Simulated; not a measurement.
# Rh6Np2, PBE: a self-consistent calculation at fixed positions

Program: an electronic-structure code (development build), plane waves with its own PAW datasets. The cell matches entry 1523565 of the Crystallography Open Database, at 1.049 times its volume per atom.

## Input

Lengths are in Å, energies in eV and positions fractional. Keys for the starting density, mixing and convergence are left out.

```yaml
crystal:
  lattice:
    - [4.09919728, 4.09919728, 0.0]
    - [4.09919728, -4.09919728, 0.0]
    - [0.0, 0.0, 4.09919728]
  atoms:
    - { symbol: Rh, position: [0.25, 0.75, 0.5] }
    - { symbol: Rh, position: [0.75, 0.25, 0.5] }
    - { symbol: Rh, position: [0.25, 0.25, 0.5] }
    - { symbol: Rh, position: [0.75, 0.75, 0.5] }
    - { symbol: Rh, position: [0.0, 0.5, 0.0] }
    - { symbol: Rh, position: [0.5, 0.0, 0.0] }
    - { symbol: Np, position: [0.0, 0.0, 0.0] }
    - { symbol: Np, position: [0.5, 0.5, 0.0] }
kpoints:
  mp_grid: { grid: [3, 3, 5], shift: [0.5, 0.5, 0.0] }
magnetization:
  spin_polarized: true
scf:
  occupations: { method: fermi_dirac, width: 0.0279 }
hamiltonian:
  pseudopotentials: { kind: paw }
  xc: pbe
basis:
  ecutwfc: 420
```

## Result

- Free energy: -67549.7208 eV per cell, -8443.7151 eV per atom (its zero depends on the PAW datasets)
- Energy extrapolated to zero smearing: -67549.7000 eV per cell
- Valence electrons: 132
- k-points at the start of the run: 9
- Spin: collinear
- Total spin moment of the cell: about 1.3 μB

Electrons near each atom are the smooth valence density's integral over a sphere (radii in Å: Rh 1.40, Np 1.40). The spheres may overlap, only waves up to 11 Å⁻¹ are summed, and the values aren't ionic charges. The spin moments are the program's own, from other spheres that don't overlap.

| Atom | Electrons | Spin moment, μB |
|---|---|---|
| Rh 1 | 16.24 | -0.68 |
| Rh 2 | 16.24 | -0.68 |
| Rh 3 | 16.24 | -0.68 |
| Rh 4 | 16.24 | -0.68 |
| Rh 5 | 16.25 | -0.64 |
| Rh 6 | 16.25 | -0.64 |
| Np 7 | 12.21 | 2.50 |
| Np 8 | 12.21 | 2.50 |

Long-wave Fourier components of the smooth valence density, as the integral over the cell of the density times exp(-iG·r), in electrons:

| h k l | d, Å | Re | Im |
|---|---|---|---|
| 0 0 1 | 4.099 | -7.69 | 0.00 |
| 1 1 0 | 4.099 | -7.70 | 0.00 |
| 1 -1 0 | 4.099 | -7.70 | 0.00 |
| 0 2 0 | 2.899 | -8.53 | 0.00 |
| 1 1 1 | 2.899 | -8.53 | 0.00 |
| 1 1 -1 | 2.899 | -8.53 | 0.00 |
| 1 -1 1 | 2.899 | -8.53 | 0.00 |
| 1 -1 -1 | 2.899 | -8.53 | 0.00 |
| 2 0 0 | 2.899 | -8.53 | 0.00 |
| 0 2 1 | 2.367 | 58.6 | 0.00 |
| 0 2 -1 | 2.367 | 58.6 | 0.00 |
| 2 0 1 | 2.367 | 58.6 | 0.00 |
| 2 0 -1 | 2.367 | 58.6 | 0.00 |
| 0 0 2 | 2.050 | 47.4 | 0.00 |

This state isn't known to be the ground state. An open f shell has many self-consistent states, and a run often ends in a higher one.
